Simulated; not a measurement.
# Ca4Br6Ag2, PBE: a self-consistent calculation at fixed positions

Program: an electronic-structure code (development build), plane waves with its own PAW datasets. The cell is a known structure type with other elements put in, at an estimated volume. It was generated, and needn't be a real material.

## Input

Lengths are in Å, energies in eV and positions fractional. Keys for the starting density, mixing and convergence are left out.

```yaml
crystal:
  lattice:
    - [-4.739072, 8.202043, 0.0]
    - [4.739072, 0.0, 4.927723]
    - [4.739072, 8.202043, 0.0]
  atoms:
    - { symbol: Ca, position: [0.24885, 0.4977, 0.75115] }
    - { symbol: Ca, position: [0.75115, 0.5023, 0.24885] }
    - { symbol: Ca, position: [0.25, 0.5, 0.25] }
    - { symbol: Ca, position: [0.75, 0.5, 0.75] }
    - { symbol: Br, position: [0.83667, 0.0, 0.32473] }
    - { symbol: Br, position: [0.16333, 0.0, 0.67527] }
    - { symbol: Br, position: [0.67527, 0.0, 0.16333] }
    - { symbol: Br, position: [0.32473, 0.0, 0.83667] }
    - { symbol: Br, position: [0.1618, 0.0, 0.1618] }
    - { symbol: Br, position: [0.8382, 0.0, 0.8382] }
    - { symbol: Ag, position: [0.66668, 0.0, 0.66668] }
    - { symbol: Ag, position: [0.33332, 0.0, 0.33332] }
kpoints:
  mp_grid: { grid: [3, 4, 3], shift: [0.0, 0.0, 0.0] }
magnetization:
  spin_polarized: false
scf:
  occupations: { method: cold, width: 0.0104 }
  lower_state_search: "off"
hamiltonian:
  pseudopotentials: { kind: paw }
  xc: pbe
basis:
  ecutwfc: 420
```

## Result

- Free energy: -39150.4134 eV per cell, -3262.5344 eV per atom (its zero depends on the PAW datasets)
- Energy extrapolated to zero smearing: -39150.4132 eV per cell
- Valence electrons: 120
- k-points at the start of the run: 14
- Spin: not polarised

Electrons near each atom are the smooth valence density's integral over a sphere (radii in Å: Ca 1.40, Br 1.40, Ag 1.40). The spheres may overlap, only waves up to 11 Å⁻¹ are summed, and the values aren't ionic charges.

| Atom | Electrons |
|---|---|
| Ca 1 | 8.21 |
| Ca 2 | 8.21 |
| Ca 3 | 8.21 |
| Ca 4 | 8.21 |
| Br 5 | 6.14 |
| Br 6 | 6.14 |
| Br 7 | 6.14 |
| Br 8 | 6.14 |
| Br 9 | 6.14 |
| Br 10 | 6.14 |
| Ag 11 | 17.93 |
| Ag 12 | 17.93 |

Long-wave Fourier components of the smooth valence density, as its integral over the cell times exp(-iG·r), in electrons:

| h k l | d, Å | Re | Im |
|---|---|---|---|
| 1 0 1 | 8.202 | -10.4 | 0.00 |
| 0 0 1 | 6.306 | -10.3 | 0.00 |
| 0 1 1 | 6.306 | -10.3 | 0.00 |
| 1 0 0 | 6.306 | -10.3 | 0.00 |
| 1 -1 0 | 6.306 | -10.3 | 0.00 |
| 0 1 0 | 4.928 | 33.0 | 0.00 |
| 1 -1 -1 | 4.739 | 22.3 | 0.00 |
| 1 1 2 | 4.269 | 21.7 | 0.00 |
| 1 0 2 | 4.269 | 21.7 | 0.00 |
| 2 0 1 | 4.269 | 21.7 | 0.00 |
| 2 -1 1 | 4.269 | 21.7 | 0.00 |
| 1 1 1 | 4.224 | -9.69 | 0.00 |
| 1 -1 1 | 4.224 | -9.69 | 0.00 |
| 0 1 2 | 4.103 | -1.17 | 0.00 |

This state isn't known to be the ground state.
